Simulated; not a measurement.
# FeO3Ba, a composed functional: a self-consistent calculation at fixed positions

Program: an electronic-structure code (development build), plane waves with its own PAW datasets. The cell is strained, with displaced atoms. It was generated, and needn't be a real material.

## Input

Lengths are in Å, energies in eV and positions fractional. Keys for the starting density, mixing and convergence are left out.

```yaml
crystal:
  lattice:
    - [4.078056, -0.019238, -0.001268]
    - [-0.019238, 4.076614, 0.014]
    - [-0.001268, 0.014, 4.058142]
  atoms:
    - { symbol: Fe, position: [0.47667, 0.553153, 0.46284], spin: 4.0 }
    - { symbol: O, position: [0.527361, 0.45488, 0.980922] }
    - { symbol: O, position: [0.963553, 0.456888, 0.508328] }
    - { symbol: O, position: [0.526274, 0.031765, 0.467284] }
    - { symbol: Ba, position: [0.024262, 0.009075, 0.023693] }
kpoints:
  mp_grid: { grid: [3, 3, 3], shift: [0, 0, 0] }
magnetization:
  spin_polarized: true
scf:
  occupations: { method: fermi_dirac }
hamiltonian:
  pseudopotentials: { kind: paw }
  xc:
    exchange: pbe
    correlation: pbe
    exx: { coeff: 0.142, omega: 0.305 }
basis:
  ecutwfc: 420
```

## Result

The hybrid ran on the mesh above. Its free energy and density were then corrected to a 5×5×5 mesh, by adding the change that a PBE run showed between the two meshes.

- Free energy: -12134.5697 eV per cell, -2426.9139 eV per atom (its zero depends on the PAW datasets)
- Valence electrons: 44
- k-points at the start of the run: 14
- Spin: collinear
- Total spin moment of the cell: about 3.9 μB

Electrons near each atom are the smooth valence density's integral over a sphere (radii in Å: Fe 1.40, O 0.95, Ba 1.40). The spheres may overlap, only waves up to 11 Å⁻¹ are summed, and the values aren't ionic charges. The spin moments are the program's own, from other spheres that don't overlap.

| Atom | Electrons | Spin moment, μB |
|---|---|---|
| Fe 1 | 15.57 | 3.44 |
| O 2 | 5.58 | 0.06 |
| O 3 | 5.58 | 0.05 |
| O 4 | 5.60 | 0.10 |
| Ba 5 | 7.41 | 0.00 |

Long-wave Fourier components of the smooth valence density, as the integral over the cell of the density times exp(-iG·r), in electrons:

| h k l | d, Å | Re | Im |
|---|---|---|---|
| 1 0 0 | 4.078 | -12.5 | 0.25 |
| 0 1 0 | 4.076 | -11.6 | 0.02 |
| 0 0 1 | 4.058 | -12.2 | -3.92 |
| 1 -1 0 | 2.897 | 8.02 | 2.87 |
| 0 1 1 | 2.886 | 9.81 | -2.56 |
| 1 0 -1 | 2.877 | 9.66 | -2.50 |
| 1 0 1 | 2.876 | 8.79 | 2.75 |
| 1 1 0 | 2.869 | 10.1 | -2.76 |
| 0 1 -1 | 2.866 | 8.07 | -3.19 |
| 1 -1 -1 | 2.364 | 3.04 | -4.86 |
| 1 -1 1 | 2.352 | 5.29 | -7.43 |
| 1 1 1 | 2.348 | 2.72 | 0.76 |
| 1 1 -1 | 2.338 | 3.02 | 3.72 |
| 2 0 0 | 2.039 | 17.7 | 1.52 |

This state isn't known to be the ground state. The atoms' spin moments are those before the correction to the finer mesh. A hybrid can settle in a wrong state on a partly filled d or f shell, so these values are doubtful.
